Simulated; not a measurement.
# W2Se4, r2SCANh: a self-consistent calculation at fixed positions

Program: an electronic-structure code (development build), plane waves with its own PAW datasets. The cell is strained, with displaced atoms. It was generated, and needn't be a real material.

## Input

Lengths are in Å, energies in eV and positions fractional. Keys for the starting density, mixing and convergence are left out.

```yaml
crystal:
  lattice:
    - [1.669482, 2.895056, -0.006201]
    - [-1.668877, 2.894707, 0.000836]
    - [-0.027739, -0.01221, 13.181069]
  atoms:
    - { symbol: W, position: [0.304601, 0.353009, 0.260076] }
    - { symbol: W, position: [0.693952, 0.670839, 0.748835] }
    - { symbol: Se, position: [0.292509, 0.390283, 0.615104] }
    - { symbol: Se, position: [0.698808, 0.664193, 0.111057] }
    - { symbol: Se, position: [0.355478, 0.318246, 0.878074] }
    - { symbol: Se, position: [0.689662, 0.63526, 0.374785] }
kpoints:
  mp_grid: { grid: [4, 4, 1], shift: [0, 0, 0] }
magnetization:
  spin_polarized: false
scf:
  occupations: { method: fermi_dirac }
hamiltonian:
  pseudopotentials: { kind: paw }
  xc: r2scanh
basis:
  ecutwfc: 500
```

## Result

The hybrid ran on the mesh above. Its free energy and density were then corrected to a 6×6×2 mesh, by adding the change that an r2SCAN run showed between the two meshes.

- Free energy: -42704.9308 eV per cell, -7117.4885 eV per atom (its zero depends on the PAW datasets)
- Valence electrons: 92
- k-points at the start of the run: 10
- Spin: not polarised

Electrons near each atom are the smooth valence density's integral over a sphere (radii in Å: W 1.40, Se 1.40). The spheres may overlap, only waves up to 11 Å⁻¹ are summed, and the values aren't ionic charges.

| Atom | Electrons |
|---|---|
| W 1 | 12.44 |
| W 2 | 12.39 |
| Se 3 | 15.13 |
| Se 4 | 14.96 |
| Se 5 | 15.18 |
| Se 6 | 15.42 |

Long-wave Fourier components of the smooth valence density, as its integral over the cell times exp(-iG·r), in electrons:

| h k l | d, Å | Re | Im |
|---|---|---|---|
| 0 0 1 | 13.181 | -0.46 | 0.10 |
| 0 0 2 | 6.590 | -19.0 | 1.65 |
| 0 0 3 | 4.394 | 3.54 | -0.16 |
| 0 0 4 | 3.295 | -29.1 | -7.74 |
| 1 1 0 | 2.895 | -29.5 | 2.20 |
| 1 0 0 | 2.892 | -21.4 | 1.29 |
| 0 1 0 | 2.892 | -32.6 | 1.23 |
| 1 1 -1 | 2.829 | 11.8 | -1.06 |
| 1 0 -1 | 2.828 | -15.1 | 4.19 |
| 1 1 1 | 2.826 | -15.5 | 0.54 |
| 0 1 1 | 2.826 | 14.9 | 0.58 |
| 0 1 -1 | 2.823 | -6.97 | -1.10 |
| 1 0 1 | 2.822 | 10.7 | 1.22 |
| 1 0 -2 | 2.653 | 3.81 | 4.49 |

This state isn't known to be the ground state.
